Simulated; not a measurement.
# H2Cu4O6, PBE: a self-consistent calculation at fixed positions

Program: an electronic-structure code (development build), plane waves with its own PAW datasets. The cell is a known structure type with other elements put in, then strained and with its atoms displaced. It was generated, and needn't be a real material.

## Input

Lengths are in Å, energies in eV and positions fractional. Keys for the starting density, mixing and convergence are left out.

```yaml
crystal:
  lattice:
    - [3.735176, 0.008054, 0.002607]
    - [0.018826, 8.706495, 0.024045]
    - [0.002079, 0.008204, 2.990962]
  atoms:
    - { symbol: H, position: [0.24894, 0.239703, 0.380465] }
    - { symbol: H, position: [0.732628, 0.764105, 0.646088] }
    - { symbol: Cu, position: [0.793088, 0.076554, 0.749649] }
    - { symbol: Cu, position: [0.767355, 0.396803, 0.901864] }
    - { symbol: Cu, position: [0.268368, 0.923729, 0.165788] }
    - { symbol: Cu, position: [0.246586, 0.578834, 0.140894] }
    - { symbol: O, position: [0.706588, 0.238183, 0.4319] }
    - { symbol: O, position: [0.192203, 0.745816, 0.486083] }
    - { symbol: O, position: [0.290505, 0.079052, 0.887735] }
    - { symbol: O, position: [0.2966, 0.415667, 0.884546] }
    - { symbol: O, position: [0.729577, 0.882369, 0.065214] }
    - { symbol: O, position: [0.708251, 0.570286, 0.097233] }
kpoints:
  mp_grid: { grid: [5, 2, 6], shift: [0.5, 0.0, 0.5] }
magnetization:
  spin_polarized: false
scf:
  occupations: { method: fermi_dirac }
  lower_state_search: "off"
hamiltonian:
  pseudopotentials: { kind: paw }
  xc: pbe
basis:
  ecutwfc: 420
```

## Result

- Free energy: -29919.5201 eV per cell, -2493.2933 eV per atom (its zero depends on the PAW datasets)
- Energy extrapolated to zero smearing: -29919.4567 eV per cell
- Valence electrons: 114
- k-points at the start of the run: 30
- Spin: not polarised

Electrons near each atom are the smooth valence density's integral over a sphere (radii in Å: H 0.66, Cu 1.40, O 0.95). The spheres may overlap, only waves up to 11 Å⁻¹ are summed, and the values aren't ionic charges.

| Atom | Electrons |
|---|---|
| H 1 | 0.37 |
| H 2 | 0.37 |
| Cu 3 | 19.82 |
| Cu 4 | 20.34 |
| Cu 5 | 20.60 |
| Cu 6 | 20.67 |
| O 7 | 5.67 |
| O 8 | 5.65 |
| O 9 | 5.86 |
| O 10 | 5.86 |
| O 11 | 5.66 |
| O 12 | 5.86 |

Long-wave Fourier components of the smooth valence density, as its integral over the cell times exp(-iG·r), in electrons:

| h k l | d, Å | Re | Im |
|---|---|---|---|
| 0 1 0 | 8.706 | 1.30 | -1.65 |
| 0 2 0 | 4.353 | 29.6 | 2.33 |
| 1 0 0 | 3.735 | 0.19 | -0.24 |
| 1 1 0 | 3.438 | 29.5 | 0.31 |
| 1 -1 0 | 3.427 | -27.2 | 0.86 |
| 0 0 1 | 2.991 | 33.3 | -1.45 |
| 0 3 0 | 2.902 | 3.64 | -0.25 |
| 1 2 0 | 2.841 | -3.74 | -8.46 |
| 0 1 1 | 2.833 | 13.9 | 6.82 |
| 1 -2 0 | 2.829 | 2.79 | -2.50 |
| 0 1 -1 | 2.824 | -35.9 | -4.43 |
| 0 2 1 | 2.471 | 27.6 | 11.0 |
| 0 2 -1 | 2.459 | 20.4 | 10.1 |
| 1 0 1 | 2.336 | -33.9 | 1.93 |

This state isn't known to be the ground state.
